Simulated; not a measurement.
# MoTiZn2Sr4O12, BLYP +U: a self-consistent calculation at fixed positions

Program: an electronic-structure code (development build), plane waves with its own PAW datasets. The cell is a crystal's, with a point defect. It was generated, and needn't be a real material.

## Input

Lengths are in Å, energies in eV and positions fractional. Keys for the starting density, mixing and convergence are left out.

```yaml
crystal:
  lattice:
    - [-4.130475, 0.223303, 4.164719]
    - [4.088437, -0.172912, 4.122681]
    - [-0.396215, 7.793292, 0.050391]
  atoms:
    - { symbol: Mo, position: [0.000274, 0.008658, 0.007204], spin: 2.0 }
    - { symbol: Ti, position: [0.485971, 0.490946, 0.496883], spin: 1.0 }
    - { symbol: Zn, position: [0.994062, 0.994112, 0.504919] }
    - { symbol: Zn, position: [0.48518, 0.492595, 0.993343] }
    - { symbol: Sr, position: [0.987926, 0.503351, 0.245017] }
    - { symbol: Sr, position: [0.500653, 0.004117, 0.747662] }
    - { symbol: Sr, position: [0.994636, 0.504385, 0.752573] }
    - { symbol: Sr, position: [0.493404, 0.002489, 0.256908] }
    - { symbol: O, position: [0.233349, 0.755561, 0.508485] }
    - { symbol: O, position: [0.752261, 0.242788, 0.006883] }
    - { symbol: O, position: [0.005897, 0.997667, 0.247031] }
    - { symbol: O, position: [0.482801, 0.497369, 0.74815] }
    - { symbol: O, position: [0.258193, 0.755296, 0.991775] }
    - { symbol: O, position: [0.759734, 0.255847, 0.495806] }
    - { symbol: O, position: [0.991772, 0.011836, 0.76574] }
    - { symbol: O, position: [0.513528, 0.481464, 0.252837] }
    - { symbol: O, position: [0.254537, 0.261312, 0.996701] }
    - { symbol: O, position: [0.750848, 0.738814, 0.493581] }
    - { symbol: O, position: [0.248927, 0.258794, 0.503289] }
    - { symbol: O, position: [0.739826, 0.744585, 0.001678] }
kpoints:
  mp_grid: { grid: [3, 3, 3], shift: [0.5, 0.5, 0.0] }
magnetization:
  spin_polarized: true
scf:
  occupations: { method: fermi_dirac, width: 0.014 }
hamiltonian:
  pseudopotentials: { kind: paw }
  xc: blyp
  hubbard:
    projectors: atomic
    sites:
      - { species: Mo, l: d, u_eff: 2.93 }
      - { species: Ti, l: d, u_eff: 3.18 }
total_charge: -1
basis:
  ecutwfc: 420
```

## Result

- Free energy: -35190.9726 eV per cell, -1759.5486 eV per atom (its zero depends on the PAW datasets)
- Energy extrapolated to zero smearing: -35190.9694 eV per cell
- Valence electrons: 163
- k-points at the start of the run: 14
- Spin: collinear
- Total spin moment of the cell: about -1.0 μB

Electrons near each atom are the smooth valence density's integral over a sphere (radii in Å: Mo 1.40, Ti 1.40, Zn 1.40, Sr 1.40, O 0.95). The spheres may overlap, only waves up to 11 Å⁻¹ are summed, and the values aren't ionic charges. The spin moments are the program's own, from other spheres that don't overlap.

| Atom | Electrons | Spin moment, μB |
|---|---|---|
| Mo 1 | 13.21 | 0.01 |
| Ti 2 | 11.63 | 0.03 |
| Zn 3 | 11.88 | -0.06 |
| Zn 4 | 12.07 | -0.04 |
| Sr 5 | 8.02 | 0.00 |
| Sr 6 | 8.01 | 0.00 |
| Sr 7 | 8.01 | 0.00 |
| Sr 8 | 8.01 | 0.00 |
| O 9 | 5.65 | -0.12 |
| O 10 | 5.68 | -0.01 |
| O 11 | 5.73 | -0.02 |
| O 12 | 5.70 | -0.13 |
| O 13 | 5.66 | -0.03 |
| O 14 | 5.63 | -0.18 |
| O 15 | 5.73 | -0.02 |
| O 16 | 5.70 | -0.08 |
| O 17 | 5.69 | -0.02 |
| O 18 | 5.64 | -0.17 |
| O 19 | 5.68 | -0.08 |
| O 20 | 5.63 | -0.02 |

Long-wave Fourier components of the smooth valence density, as its integral over the cell times exp(-iG·r), in electrons:

| h k l | d, Å | Re | Im |
|---|---|---|---|
| 0 0 1 | 7.765 | 1.88 | 0.18 |
| 1 0 0 | 5.851 | 1.63 | -0.97 |
| 0 1 0 | 5.798 | 0.35 | -2.26 |
| 1 0 1 | 4.861 | 1.65 | -0.85 |
| 0 1 -1 | 4.789 | 0.83 | -0.40 |
| 0 1 1 | 4.514 | -0.42 | -1.23 |
| 1 0 -1 | 4.505 | -2.72 | -0.09 |
| 1 1 0 | 4.143 | 33.3 | 2.50 |
| 1 -1 0 | 4.094 | 33.5 | -0.34 |
| 0 0 2 | 3.882 | 33.3 | 0.85 |
| 1 -1 1 | 3.779 | -1.49 | 2.02 |
| 1 1 1 | 3.674 | 0.09 | -0.90 |
| 1 1 -1 | 3.638 | 2.43 | -1.44 |
| 1 -1 -1 | 3.482 | 3.81 | 2.16 |

This state isn't known to be the ground state.
